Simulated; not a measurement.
# Fe2In4S8, a composed functional: a self-consistent calculation at fixed positions

Program: an electronic-structure code (development build), plane waves with its own PAW datasets. The cell is strained, with displaced atoms. It was generated, and needn't be a real material.

## Input

Lengths are in Å, energies in eV and positions fractional. Keys for the starting density, mixing and convergence are left out.

```yaml
crystal:
  lattice:
    - [0.002757, 5.271516, 5.263886]
    - [5.271892, -0.000258, 5.266901]
    - [5.269751, 5.27239, 0.001883]
  atoms:
    - { symbol: Fe, position: [0.006412, 0.99674, 0.952764] }
    - { symbol: Fe, position: [0.272968, 0.227234, 0.20566] }
    - { symbol: In, position: [0.629406, 0.625468, 0.613196] }
    - { symbol: In, position: [0.159515, 0.59999, 0.620683] }
    - { symbol: In, position: [0.604957, 0.628937, 0.158656] }
    - { symbol: In, position: [0.57244, 0.125365, 0.662755] }
    - { symbol: S, position: [0.361763, 0.456737, 0.314565] }
    - { symbol: S, position: [0.428293, 0.834892, 0.877803] }
    - { symbol: S, position: [0.417344, 0.361261, 0.83308] }
    - { symbol: S, position: [0.909265, 0.450299, 0.814738] }
    - { symbol: S, position: [0.852838, 0.338837, 0.430728] }
    - { symbol: S, position: [0.855394, 0.858772, 0.845307] }
    - { symbol: S, position: [0.398791, 0.849179, 0.404724] }
    - { symbol: S, position: [0.811527, 0.871117, 0.373885] }
kpoints:
  mp_grid: { grid: [3, 3, 3], shift: [0.0, 0.0, 0.0] }
magnetization:
  spin_polarized: false
scf:
  occupations: { method: fermi_dirac, width: 0.1152 }
  lower_state_search: "off"
hamiltonian:
  pseudopotentials: { kind: paw }
  xc: { exchange: slater, correlation: lda }
basis:
  ecutwfc: 420
```

## Result

- Free energy: -37621.4165 eV per cell, -2687.2440 eV per atom (its zero depends on the PAW datasets)
- Energy extrapolated to zero smearing: -37620.9612 eV per cell
- Valence electrons: 132
- k-points at the start of the run: 14
- Spin: not polarised

Electrons near each atom are the smooth valence density's integral over a sphere (radii in Å: Fe 1.40, In 1.40, S 1.32). The spheres may overlap, only waves up to 11 Å⁻¹ are summed, and the values aren't ionic charges.

| Atom | Electrons |
|---|---|
| Fe 1 | 15.05 |
| Fe 2 | 15.30 |
| In 3 | 11.92 |
| In 4 | 11.89 |
| In 5 | 11.76 |
| In 6 | 11.82 |
| S 7 | 5.43 |
| S 8 | 5.46 |
| S 9 | 5.64 |
| S 10 | 5.49 |
| S 11 | 5.26 |
| S 12 | 5.36 |
| S 13 | 5.49 |
| S 14 | 5.31 |

Long-wave Fourier components of the smooth valence density, as its integral over the cell times exp(-iG·r), in electrons:

| h k l | d, Å | Re | Im |
|---|---|---|---|
| 0 1 0 | 6.086 | -3.27 | 5.24 |
| 1 1 1 | 6.085 | -7.63 | 1.98 |
| 0 0 1 | 6.082 | -1.53 | 8.49 |
| 1 0 0 | 6.081 | -11.6 | -0.75 |
| 1 0 1 | 5.272 | 0.58 | 1.24 |
| 0 1 1 | 5.269 | 8.12 | -1.85 |
| 1 1 0 | 5.264 | -3.83 | -0.38 |
| 1 1 2 | 3.727 | 22.5 | 5.55 |
| 1 -1 0 | 3.727 | 25.4 | 1.68 |
| 1 2 1 | 3.726 | 25.0 | 13.9 |
| 0 1 -1 | 3.726 | 24.4 | -6.54 |
| 2 1 1 | 3.725 | 23.3 | 8.56 |
| 1 0 -1 | 3.723 | 23.3 | -9.57 |
| 1 -1 1 | 3.179 | 25.4 | -24.6 |

This state isn't known to be the ground state.
